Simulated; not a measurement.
# Ag2Se4Al2Cu, r2SCAN: a self-consistent calculation at fixed positions

Program: an electronic-structure code (development build), plane waves with its own PAW datasets. The cell is a crystal's, with a point defect. It was generated, and needn't be a real material.

## Input

Lengths are in Å, energies in eV and positions fractional. Keys for the starting density, mixing and convergence are left out.

```yaml
crystal:
  lattice:
    - [-0.016536, 6.12453, -0.091651]
    - [6.028533, -0.016536, -0.063665]
    - [3.063453, 3.136707, -5.554638]
  atoms:
    - { symbol: Ag, position: [0.99432, 0.007794, 0.983822] }
    - { symbol: Ag, position: [0.774773, 0.236989, 0.486457] }
    - { symbol: Se, position: [0.375932, 0.397119, 0.756442] }
    - { symbol: Se, position: [0.632054, 0.175557, 0.232323] }
    - { symbol: Se, position: [0.869378, 0.856732, 0.745814] }
    - { symbol: Se, position: [0.130293, 0.588771, 0.274208] }
    - { symbol: Al, position: [0.499492, 0.502964, 0.999146] }
    - { symbol: Al, position: [0.247791, 0.746071, 0.483156] }
    - { symbol: Cu, position: [0.505642, 0.881278, 0.034411] }
kpoints:
  mp_grid: { grid: [4, 4, 4], shift: [0.0, 0.0, 0.0] }
magnetization:
  spin_polarized: false
scf:
  occupations: { method: fermi_dirac }
  lower_state_search: "off"
hamiltonian:
  pseudopotentials: { kind: paw }
  xc: r2scan
total_charge: -1
basis:
  ecutwfc: 500
```

## Result

- Free energy: -44824.6043 eV per cell, -4980.5116 eV per atom (its zero depends on the PAW datasets)
- Energy extrapolated to zero smearing: -44824.5593 eV per cell
- Valence electrons: 128
- k-points at the start of the run: 36
- Spin: not polarised

Electrons near each atom are the smooth valence density's integral over a sphere (radii in Å: Ag 1.40, Se 1.40, Al 1.40, Cu 1.40). The spheres may overlap, only waves up to 11 Å⁻¹ are summed, and the values aren't ionic charges.

| Atom | Electrons |
|---|---|
| Ag 1 | 18.08 |
| Ag 2 | 18.30 |
| Se 3 | 15.16 |
| Se 4 | 15.23 |
| Se 5 | 15.37 |
| Se 6 | 15.44 |
| Al 7 | 2.33 |
| Al 8 | 2.16 |
| Cu 9 | 18.89 |

Long-wave Fourier components of the smooth valence density, as its integral over the cell times exp(-iG·r), in electrons:

| h k l | d, Å | Re | Im |
|---|---|---|---|
| 0 0 1 | 5.474 | 16.6 | -3.46 |
| 1 0 1 | 5.414 | -6.83 | -6.61 |
| 0 1 1 | 5.328 | 21.3 | 24.0 |
| 1 0 0 | 5.276 | -0.27 | 16.3 |
| 0 1 0 | 5.234 | 20.7 | -6.31 |
| 1 -1 0 | 4.308 | -10.7 | 17.1 |
| 1 1 1 | 4.283 | -14.7 | -9.41 |
| 1 1 2 | 3.434 | 10.7 | -46.7 |
| 1 -1 1 | 3.395 | 20.0 | 58.6 |
| 1 -1 -1 | 3.375 | 16.5 | -42.8 |
| 1 1 0 | 3.315 | 18.6 | 34.0 |
| 1 0 2 | 3.177 | 4.75 | 24.9 |
| 0 1 2 | 3.151 | 32.9 | -8.53 |
| 1 0 -1 | 3.094 | -7.40 | -13.6 |

This state isn't known to be the ground state.
